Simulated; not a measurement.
# Ge2Os2NdDyAu2B2, a composed functional: a self-consistent calculation at fixed positions

Program: an electronic-structure code (development build), plane waves with its own PAW datasets. The cell is a stack of two films. It was generated, and needn't be a real material.

## Input

Lengths are in Å, energies in eV and positions fractional. Keys for the starting density, mixing and convergence are left out.

```yaml
crystal:
  lattice:
    - [3.962594, 0.014631, -0.014755]
    - [1.961509, -5.406326, 0.189059]
    - [-0.0301, -0.296292, 8.267098]
  atoms:
    - { symbol: Ge, position: [0.455581, 0.584099, 0.443252] }
    - { symbol: Ge, position: [0.863016, 0.829429, 0.059422] }
    - { symbol: Os, position: [0.887013, 0.782934, 0.381096] }
    - { symbol: Os, position: [0.43267, 0.603766, 0.11822] }
    - { symbol: Nd, position: [0.102562, 0.194684, 0.263416] }
    - { symbol: Dy, position: [0.278514, 0.544701, 0.750028] }
    - { symbol: Au, position: [0.970367, 0.09017, 0.626422] }
    - { symbol: Au, position: [0.56295, 0.015337, 0.828272] }
    - { symbol: B, position: [0.601695, 0.902779, 0.592895] }
    - { symbol: B, position: [0.921455, 0.20776, 0.893974] }
kpoints:
  mp_grid: { grid: [5, 4, 2], shift: [0.0, 0.0, 0.0] }
magnetization:
  spin_polarized: false
scf:
  occupations: { method: fermi_dirac }
  lower_state_search: standard
hamiltonian:
  pseudopotentials: { kind: paw }
  xc: { exchange: r2scan, correlation: pbe }
basis:
  ecutwfc: 500
```

## Result

- Free energy: -75982.1114 eV per cell, -7598.2111 eV per atom (its zero depends on the PAW datasets)
- Energy extrapolated to zero smearing: -75981.7802 eV per cell
- Valence electrons: 138
- k-points at the start of the run: 22
- Spin: not polarised

Electrons near each atom are the smooth valence density's integral over a sphere (radii in Å: Ge 1.40, Os 1.40, Nd 1.40, Dy 1.40, Au 1.40, B 1.15). The spheres may overlap, only waves up to 11 Å⁻¹ are summed, and the values aren't ionic charges.

| Atom | Electrons |
|---|---|
| Ge 1 | 13.62 |
| Ge 2 | 13.72 |
| Os 3 | 15.26 |
| Os 4 | 14.95 |
| Nd 5 | 11.52 |
| Dy 6 | 17.87 |
| Au 7 | 18.24 |
| Au 8 | 18.49 |
| B 9 | 3.05 |
| B 10 | 2.55 |

Long-wave Fourier components of the smooth valence density, as its integral over the cell times exp(-iG·r), in electrons:

| h k l | d, Å | Re | Im |
|---|---|---|---|
| 0 0 1 | 8.251 | -5.25 | 8.05 |
| 0 1 0 | 5.403 | 7.11 | 21.5 |
| 0 1 1 | 4.677 | 15.8 | 15.6 |
| 0 1 -1 | 4.378 | -10.9 | -7.69 |
| 0 0 2 | 4.125 | -12.2 | -1.07 |
| 1 0 0 | 3.729 | -0.05 | -1.56 |
| 1 1 0 | 3.712 | 16.2 | 19.8 |
| 1 0 -1 | 3.438 | -15.4 | 10.5 |
| 1 1 1 | 3.408 | -26.7 | 9.91 |
| 0 1 2 | 3.399 | -3.19 | 16.3 |
| 1 1 -1 | 3.362 | 0.20 | 7.94 |
| 1 0 1 | 3.358 | -4.31 | -4.87 |
| 0 1 -2 | 3.171 | 3.49 | 14.9 |
| 1 0 -2 | 2.810 | 3.69 | 29.0 |

This state isn't known to be the ground state.
